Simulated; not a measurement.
# I6Cs2TeS, revPBE: a self-consistent calculation at fixed positions

Program: an electronic-structure code (development build), plane waves with its own PAW datasets. The cell is a crystal's, with a point defect. It was generated, and needn't be a real material.

## Input

Lengths are in Å, energies in eV and positions fractional. Keys for the starting density, mixing and convergence are left out.

```yaml
crystal:
  lattice:
    - [0.049528, 5.953862, 5.93951]
    - [5.909929, 0.074875, 5.914163]
    - [5.976994, 5.995581, 0.00781]
  atoms:
    - { symbol: I, position: [0.741434, 0.237113, 0.253676] }
    - { symbol: I, position: [0.237251, 0.771824, 0.237632] }
    - { symbol: I, position: [0.240431, 0.730097, 0.750769] }
    - { symbol: I, position: [0.729508, 0.26175, 0.759947] }
    - { symbol: I, position: [0.241392, 0.245896, 0.746435] }
    - { symbol: I, position: [0.748856, 0.743323, 0.251558] }
    - { symbol: Cs, position: [0.27031, 0.240009, 0.235417] }
    - { symbol: Cs, position: [0.739879, 0.753604, 0.737187] }
    - { symbol: Te, position: [0.011769, 0.99896, 0.007025] }
    - { symbol: S, position: [0.471002, 0.493065, 0.63554] }
kpoints:
  mp_grid: { grid: [3, 3, 3], shift: [0.0, 0.0, 0.0] }
magnetization:
  spin_polarized: false
scf:
  occupations: { method: cold, width: 0.2142 }
  lower_state_search: "off"
hamiltonian:
  pseudopotentials: { kind: paw }
  xc: revpbe
basis:
  ecutwfc: 420
```

## Result

- Free energy: -64365.8843 eV per cell, -6436.5884 eV per atom (its zero depends on the PAW datasets)
- Energy extrapolated to zero smearing: -64365.8849 eV per cell
- Valence electrons: 142
- k-points at the start of the run: 14
- Spin: not polarised

Electrons near each atom are the smooth valence density's integral over a sphere (radii in Å: I 1.40, Cs 1.40, Te 1.40, S 1.32). The spheres may overlap, only waves up to 11 Å⁻¹ are summed, and the values aren't ionic charges.

| Atom | Electrons |
|---|---|
| I 1 | 15.09 |
| I 2 | 15.13 |
| I 3 | 15.28 |
| I 4 | 15.16 |
| I 5 | 15.10 |
| I 6 | 15.09 |
| Cs 7 | 6.69 |
| Cs 8 | 6.68 |
| Te 9 | 14.02 |
| S 10 | 5.60 |

Long-wave Fourier components of the smooth valence density, as its integral over the cell times exp(-iG·r), in electrons:

| h k l | d, Å | Re | Im |
|---|---|---|---|
| 1 1 1 | 6.894 | 10.9 | 1.36 |
| 0 0 1 | 6.882 | 12.1 | 3.02 |
| 1 0 0 | 6.817 | 7.73 | -1.81 |
| 0 1 0 | 6.779 | 9.58 | -0.29 |
| 1 0 1 | 5.936 | 33.9 | -6.19 |
| 1 1 0 | 5.923 | 33.9 | 3.05 |
| 0 1 1 | 5.918 | 33.4 | -9.62 |
| 1 1 2 | 4.233 | -3.59 | -5.86 |
| 2 1 1 | 4.205 | -1.14 | -3.69 |
| 1 0 -1 | 4.193 | -2.44 | 1.82 |
| 0 1 -1 | 4.181 | -1.66 | 8.04 |
| 1 2 1 | 4.180 | -0.15 | -13.9 |
| 1 -1 0 | 4.150 | 0.24 | -5.11 |
| 2 1 2 | 3.602 | 7.53 | 0.56 |

This state isn't known to be the ground state.
